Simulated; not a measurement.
# P12Cd2Ti2F6PtMn, r2SCAN +U: a self-consistent calculation at fixed positions

Program: an electronic-structure code (development build), plane waves with its own PAW datasets. The cell is a stack of two films. It was generated, and needn't be a real material.

## Input

Lengths are in Å, energies in eV and positions fractional. Keys for the starting density, mixing and convergence are left out.

```yaml
crystal:
  lattice:
    - [5.544289, 0.000258, 0.006995]
    - [-2.772379, -5.098407, -0.002925]
    - [0.020024, -0.001788, 15.883968]
  atoms:
    - { symbol: P, position: [0.482892, 0.572476, 0.206792], spin: 0.0 }
    - { symbol: P, position: [0.817407, 0.237017, 0.579112], spin: 0.0 }
    - { symbol: P, position: [0.881748, 0.319901, 0.210917], spin: 0.0 }
    - { symbol: P, position: [0.220833, 0.98986, 0.572896], spin: 0.0 }
    - { symbol: P, position: [0.228803, 0.920445, 0.20749], spin: 0.0 }
    - { symbol: P, position: [0.569235, 0.586251, 0.575558], spin: 0.0 }
    - { symbol: P, position: [0.926046, 0.646179, 0.054638], spin: 0.0 }
    - { symbol: P, position: [0.255609, 0.310964, 0.424165], spin: 0.0 }
    - { symbol: P, position: [0.507887, 0.888236, 0.056196], spin: 0.0 }
    - { symbol: P, position: [0.833649, 0.551534, 0.421761], spin: 0.0 }
    - { symbol: P, position: [0.177211, 0.290238, 0.054999], spin: 0.0 }
    - { symbol: P, position: [0.506811, 0.964796, 0.421482], spin: 0.0 }
    - { symbol: Cd, position: [0.204439, 0.597796, 0.135874], spin: 0.0 }
    - { symbol: Cd, position: [0.535714, 0.270967, 0.49832], spin: 0.0 }
    - { symbol: Ti, position: [0.865586, 0.944108, 0.316007], spin: 1.0 }
    - { symbol: Ti, position: [0.205222, 0.627514, 0.685216], spin: -1.0 }
    - { symbol: F, position: [0.202873, 0.272575, 0.838546], spin: 0.0 }
    - { symbol: F, position: [0.060417, 0.12669, 0.974591], spin: 0.0 }
    - { symbol: F, position: [0.696526, 0.22031, 0.890162], spin: 0.0 }
    - { symbol: F, position: [0.60837, 0.83758, 0.766865], spin: 0.0 }
    - { symbol: F, position: [0.141419, 0.718839, 0.860983], spin: 0.0 }
    - { symbol: F, position: [0.496762, 0.625912, 0.952671], spin: 0.0 }
    - { symbol: Pt, position: [0.086102, 0.430891, 0.92051], spin: 0.0 }
    - { symbol: Mn, position: [0.409643, 0.05699, 0.795231], spin: 4.5 }
kpoints:
  mp_grid: { grid: [4, 4, 2], shift: [0.0, 0.5, 0.5] }
magnetization:
  spin_polarized: true
scf:
  occupations: { method: fermi_dirac, width: 0.0935 }
hamiltonian:
  pseudopotentials: { kind: paw }
  xc: r2scan
  hubbard:
    projectors: atomic
    sites:
      - { species: Mn, l: d, u_eff: 4.0 }
      - { species: Ti, l: d, u_eff: 5.61 }
basis:
  ecutwfc: 500
```

## Result

- Free energy: -51908.0672 eV per cell, -2162.8361 eV per atom (its zero depends on the PAW datasets)
- Energy extrapolated to zero smearing: -51907.9265 eV per cell
- Valence electrons: 199
- k-points at the start of the run: 16
- Spin: collinear
- Total spin moment of the cell: about 4.8 μB

Electrons near each atom are the smooth valence density's integral over a sphere (radii in Å: P 1.39, Cd 1.40, Ti 1.40, F 0.96, Pt 1.40, Mn 1.40). The spheres may overlap, only waves up to 11 Å⁻¹ are summed, and the values aren't ionic charges. The spin moments are the program's own, from other spheres that don't overlap.

| Atom | Electrons | Spin moment, μB |
|---|---|---|
| P 1 | 4.91 | -0.06 |
| P 2 | 4.54 | 0.02 |
| P 3 | 4.52 | -0.01 |
| P 4 | 4.58 | 0.03 |
| P 5 | 4.50 | -0.01 |
| P 6 | 4.49 | 0.03 |
| P 7 | 4.44 | 0.03 |
| P 8 | 4.66 | -0.05 |
| P 9 | 4.38 | 0.01 |
| P 10 | 4.60 | -0.01 |
| P 11 | 6.17 | 0.03 |
| P 12 | 4.58 | -0.05 |
| Cd 13 | 20.83 | 0.00 |
| Cd 14 | 20.88 | 0.00 |
| Ti 15 | 10.56 | 1.59 |
| Ti 16 | 10.38 | -1.51 |
| F 17 | 6.83 | -0.01 |
| F 18 | 6.97 | 0.01 |
| F 19 | 6.76 | 0.00 |
| F 20 | 6.69 | 0.02 |
| F 21 | 6.85 | 0.01 |
| F 22 | 6.68 | 0.00 |
| Pt 23 | 17.87 | -0.07 |
| Mn 24 | 13.87 | 4.18 |

Long-wave Fourier components of the smooth valence density, as its integral over the cell times exp(-iG·r), in electrons:

| h k l | d, Å | Re | Im |
|---|---|---|---|
| 0 0 1 | 15.884 | 22.9 | 14.2 |
| 0 0 2 | 7.942 | 14.4 | 15.6 |
| 0 0 3 | 5.295 | -34.1 | 6.12 |
| 0 1 0 | 5.098 | -15.0 | -9.27 |
| 1 -1 0 | 4.871 | -27.4 | 15.4 |
| 1 0 0 | 4.871 | -4.98 | -33.6 |
| 0 1 1 | 4.855 | -6.25 | 18.1 |
| 0 1 -1 | 4.854 | -26.4 | 7.28 |
| 1 -1 1 | 4.660 | -8.30 | 22.5 |
| 1 0 1 | 4.660 | 39.1 | -40.7 |
| 1 -1 -1 | 4.654 | -16.7 | 50.8 |
| 1 0 -1 | 4.654 | 16.3 | -14.4 |
| 0 1 2 | 4.291 | 3.65 | -11.0 |
| 0 1 -2 | 4.290 | -42.4 | -46.1 |

This state isn't known to be the ground state.
